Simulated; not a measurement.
# Au2Hf4, PBE: a self-consistent calculation at fixed positions

Program: an electronic-structure code (development build), plane waves with its own PAW datasets. The cell is a known structure type with other elements put in, at an estimated volume. It was generated, and needn't be a real material.

## Input

Lengths are in Å, energies in eV and positions fractional. Keys for the starting density, mixing and convergence are left out.

```yaml
crystal:
  lattice:
    - [0.0, 0.0, 5.177376]
    - [3.173411, -3.173411, 2.588688]
    - [3.173411, 3.173411, -2.588688]
  atoms:
    - { symbol: Au, position: [0.25, 0.0, 0.0] }
    - { symbol: Au, position: [0.75, 0.0, 0.0] }
    - { symbol: Hf, position: [0.6608, 0.5, 0.8216] }
    - { symbol: Hf, position: [0.1608, 0.1784, 0.5] }
    - { symbol: Hf, position: [0.3392, 0.5, 0.1784] }
    - { symbol: Hf, position: [0.8392, 0.8216, 0.5] }
kpoints:
  mp_grid: { grid: [5, 4, 4], shift: [0.0, 0.5, 0.5] }
magnetization:
  spin_polarized: false
scf:
  occupations: { method: gaussian, width: 0.1766 }
  lower_state_search: "off"
hamiltonian:
  pseudopotentials: { kind: paw }
  xc: pbe
basis:
  ecutwfc: 420
```

## Result

- Free energy: -89183.6145 eV per cell, -14863.9358 eV per atom (its zero depends on the PAW datasets)
- Energy extrapolated to zero smearing: -89183.5652 eV per cell
- Valence electrons: 142
- k-points at the start of the run: 26
- Spin: not polarised

Electrons near each atom are the smooth valence density's integral over a sphere (radii in Å: Au 1.40, Hf 1.40). The spheres may overlap, only waves up to 11 Å⁻¹ are summed, and the values aren't ionic charges.

| Atom | Electrons |
|---|---|
| Au 1 | 18.57 |
| Au 2 | 18.57 |
| Hf 3 | 24.26 |
| Hf 4 | 24.26 |
| Hf 5 | 24.26 |
| Hf 6 | 24.26 |

Long-wave Fourier components of the smooth valence density, as its integral over the cell times exp(-iG·r), in electrons:

| h k l | d, Å | Re | Im |
|---|---|---|---|
| 0 0 1 | 4.488 | 5.93 | 0.00 |
| 0 1 0 | 4.488 | 5.93 | 0.00 |
| 0 1 1 | 3.173 | -7.03 | 0.00 |
| 0 1 -1 | 3.173 | -7.03 | 0.00 |
| 2 1 -1 | 2.589 | 42.1 | 0.00 |
| 1 0 1 | 2.489 | -46.0 | 0.00 |
| 1 0 -2 | 2.489 | 46.0 | 0.00 |
| 1 1 1 | 2.489 | 46.0 | 0.00 |
| 1 1 -2 | 2.489 | -46.0 | 0.00 |
| 1 2 0 | 2.489 | -46.0 | 0.00 |
| 1 2 -1 | 2.489 | 46.0 | 0.00 |
| 1 -1 0 | 2.489 | 46.0 | 0.00 |
| 1 -1 -1 | 2.489 | -46.0 | 0.00 |
| 0 0 2 | 2.244 | 27.0 | 0.00 |

This state isn't known to be the ground state.
